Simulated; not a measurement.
# CS, PBE0: a self-consistent calculation at fixed positions

Program: an electronic-structure code (development build), plane waves with its own PAW datasets. The cell is a known structure type with other elements put in, at an estimated volume. It was generated, and needn't be a real material.

## Input

Lengths are in Å, energies in eV and positions fractional. Keys for the starting density, mixing and convergence are left out.

```yaml
crystal:
  lattice:
    - [0.0, 2.37408, 2.37408]
    - [2.37408, 0.0, 2.37408]
    - [2.37408, 2.37408, 0.0]
  atoms:
    - { symbol: C, position: [0.0, 0.0, 0.0] }
    - { symbol: S, position: [0.5, 0.5, 0.5] }
kpoints:
  mp_grid: { grid: [4, 4, 4], shift: [0, 0, 0] }
magnetization:
  spin_polarized: false
scf:
  occupations: { method: fermi_dirac }
hamiltonian:
  pseudopotentials: { kind: paw }
  xc: pbe0
basis:
  ecutwfc: 420
```

## Result

The hybrid ran on the mesh above. Its free energy and density were then corrected to a 7×7×7 mesh, by adding the change that a PBE run showed between the two meshes.

- Free energy: -1148.3816 eV per cell, -574.1908 eV per atom (its zero depends on the PAW datasets)
- Valence electrons: 10
- k-points at the start of the run: 8
- Spin: not polarised

Electrons near each atom are the smooth valence density's integral over a sphere (radii in Å: C 1.06, S 1.32). The spheres may overlap, only waves up to 11 Å⁻¹ are summed, and the values aren't ionic charges.

| Atom | Electrons |
|---|---|
| C 1 | 3.14 |
| S 2 | 5.06 |

Long-wave Fourier components of the smooth valence density, as the integral over the cell of the density times exp(-iG·r), in electrons:

| h k l | d, Å | Re | Im |
|---|---|---|---|
| 0 0 1 | 2.741 | -0.18 | 0.00 |
| 0 1 0 | 2.741 | -0.18 | 0.00 |
| 1 0 0 | 2.741 | -0.18 | 0.00 |
| 1 1 1 | 2.741 | -0.18 | 0.00 |
| 0 1 1 | 2.374 | 2.96 | 0.00 |
| 1 0 1 | 2.374 | 2.96 | 0.00 |
| 1 1 0 | 2.374 | 2.96 | 0.00 |
| 0 1 -1 | 1.679 | 0.80 | 0.00 |
| 1 0 -1 | 1.679 | 0.80 | 0.00 |
| 1 1 2 | 1.679 | 0.80 | 0.00 |
| 1 -1 0 | 1.679 | 0.80 | 0.00 |
| 1 2 1 | 1.679 | 0.80 | 0.00 |
| 2 1 1 | 1.679 | 0.80 | 0.00 |
| 0 1 2 | 1.432 | 0.36 | 0.00 |

This state isn't known to be the ground state.
